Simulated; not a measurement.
# Nd2, r2SCAN: a self-consistent calculation at fixed positions

Program: an electronic-structure code (development build), plane waves with its own PAW datasets. The cell is a known structure type with other elements put in, at an estimated volume. It was generated, and needn't be a real material.

## Input

Lengths are in Å, energies in eV and positions fractional. Keys for the starting density, mixing and convergence are left out.

```yaml
crystal:
  lattice:
    - [3.627885, 0.0, 0.0]
    - [-1.813942, 3.141844, 0.0]
    - [0.0, 0.0, 5.794219]
  atoms:
    - { symbol: Nd, position: [0.33333, 0.66667, 0.25] }
    - { symbol: Nd, position: [0.66666, 0.33333, 0.75] }
kpoints:
  mp_grid: { grid: [6, 6, 3], shift: [0.0, 0.0, 0.5] }
magnetization:
  spin_polarized: false
scf:
  occupations: { method: fermi_dirac }
  lower_state_search: standard
hamiltonian:
  pseudopotentials: { kind: paw }
  xc: r2scan
basis:
  ecutwfc: 500
```

## Result

- Free energy: -14684.7475 eV per cell, -7342.3738 eV per atom (its zero depends on the PAW datasets)
- Energy extrapolated to zero smearing: -14684.4513 eV per cell
- Valence electrons: 28
- k-points at the start of the run: 56 (the crystal's symmetry wasn't imposed)
- Spin: not polarised

Electrons near each atom are the smooth valence density's integral over a sphere (radii in Å: Nd 1.40). The spheres may overlap, only waves up to 11 Å⁻¹ are summed, and the values aren't ionic charges.

| Atom | Electrons |
|---|---|
| Nd 1 | 11.58 |
| Nd 2 | 11.58 |

Long-wave Fourier components of the smooth valence density, as its integral over the cell times exp(-iG·r), in electrons:

| h k l | d, Å | Re | Im |
|---|---|---|---|
| 0 1 0 | 3.142 | -6.86 | 0.00 |
| 1 0 0 | 3.142 | -6.86 | 0.00 |
| 1 -1 0 | 3.142 | -6.86 | 0.00 |
| 0 0 2 | 2.897 | -12.4 | 0.00 |
| 0 1 1 | 2.762 | 10.1 | 0.00 |
| 0 1 -1 | 2.762 | -10.1 | 0.00 |
| 1 0 1 | 2.762 | -10.1 | 0.00 |
| 1 0 -1 | 2.762 | 10.1 | 0.00 |
| 1 -1 1 | 2.762 | 10.1 | 0.00 |
| 1 -1 -1 | 2.762 | -10.1 | 0.00 |
| 0 1 2 | 2.130 | 3.78 | 0.01 |
| 0 1 -2 | 2.130 | 3.78 | -0.01 |
| 1 0 2 | 2.130 | 3.78 | 0.00 |
| 1 0 -2 | 2.130 | 3.78 | 0.00 |

This state isn't known to be the ground state.
